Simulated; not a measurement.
# B2ErRh3, PBE: a self-consistent calculation at fixed positions

Program: an electronic-structure code (development build), plane waves with its own PAW datasets. The cell is a known structure type with other elements put in, at an estimated volume. It was generated, and needn't be a real material.

## Input

Lengths are in Å, energies in eV and positions fractional. Keys for the starting density, mixing and convergence are left out.

```yaml
crystal:
  lattice:
    - [5.268538, 0.0, 0.0]
    - [-2.634269, 4.562693, 0.0]
    - [0.0, 0.0, 3.034553]
  atoms:
    - { symbol: B, position: [0.3333, 0.6667, 0.0] }
    - { symbol: B, position: [0.6666, 0.3333, 0.0] }
    - { symbol: Er, position: [0.0, 0.0, 0.0] }
    - { symbol: Rh, position: [0.5, 0.0, 0.5] }
    - { symbol: Rh, position: [0.5, 0.5, 0.5] }
    - { symbol: Rh, position: [0.0, 0.5, 0.5] }
kpoints:
  mp_grid: { grid: [4, 4, 6], shift: [0.0, 0.0, 0.0] }
magnetization:
  spin_polarized: false
scf:
  occupations: { method: fermi_dirac }
  lower_state_search: "off"
hamiltonian:
  pseudopotentials: { kind: paw }
  xc: pbe
basis:
  ecutwfc: 420
```

## Result

- Free energy: -31610.1176 eV per cell, -5268.3529 eV per atom (its zero depends on the PAW datasets)
- Energy extrapolated to zero smearing: -31609.8111 eV per cell
- Valence electrons: 79
- k-points at the start of the run: 28
- Spin: not polarised

Electrons near each atom are the smooth valence density's integral over a sphere (radii in Å: B 1.15, Er 1.40, Rh 1.40). The spheres may overlap, only waves up to 11 Å⁻¹ are summed, and the values aren't ionic charges.

| Atom | Electrons |
|---|---|
| B 1 | 3.23 |
| B 2 | 3.23 |
| Er 3 | 20.17 |
| Rh 4 | 16.87 |
| Rh 5 | 16.87 |
| Rh 6 | 16.87 |

Long-wave Fourier components of the smooth valence density, as its integral over the cell times exp(-iG·r), in electrons:

| h k l | d, Å | Re | Im |
|---|---|---|---|
| 0 1 0 | 4.563 | 2.05 | 0.00 |
| 1 0 0 | 4.563 | 2.05 | 0.00 |
| 1 -1 0 | 4.563 | 2.05 | 0.00 |
| 0 0 1 | 3.035 | -14.9 | 0.00 |
| 1 1 0 | 2.634 | 5.76 | 0.00 |
| 1 -2 0 | 2.634 | 5.76 | 0.00 |
| 2 -1 0 | 2.634 | 5.76 | 0.00 |
| 0 1 1 | 2.527 | 20.9 | 0.00 |
| 0 1 -1 | 2.527 | 20.9 | 0.00 |
| 1 0 1 | 2.527 | 20.9 | 0.00 |
| 1 0 -1 | 2.527 | 20.9 | 0.00 |
| 1 -1 1 | 2.527 | 20.9 | 0.00 |
| 1 -1 -1 | 2.527 | 20.9 | 0.00 |
| 0 2 0 | 2.281 | 34.9 | 0.00 |

This state isn't known to be the ground state.
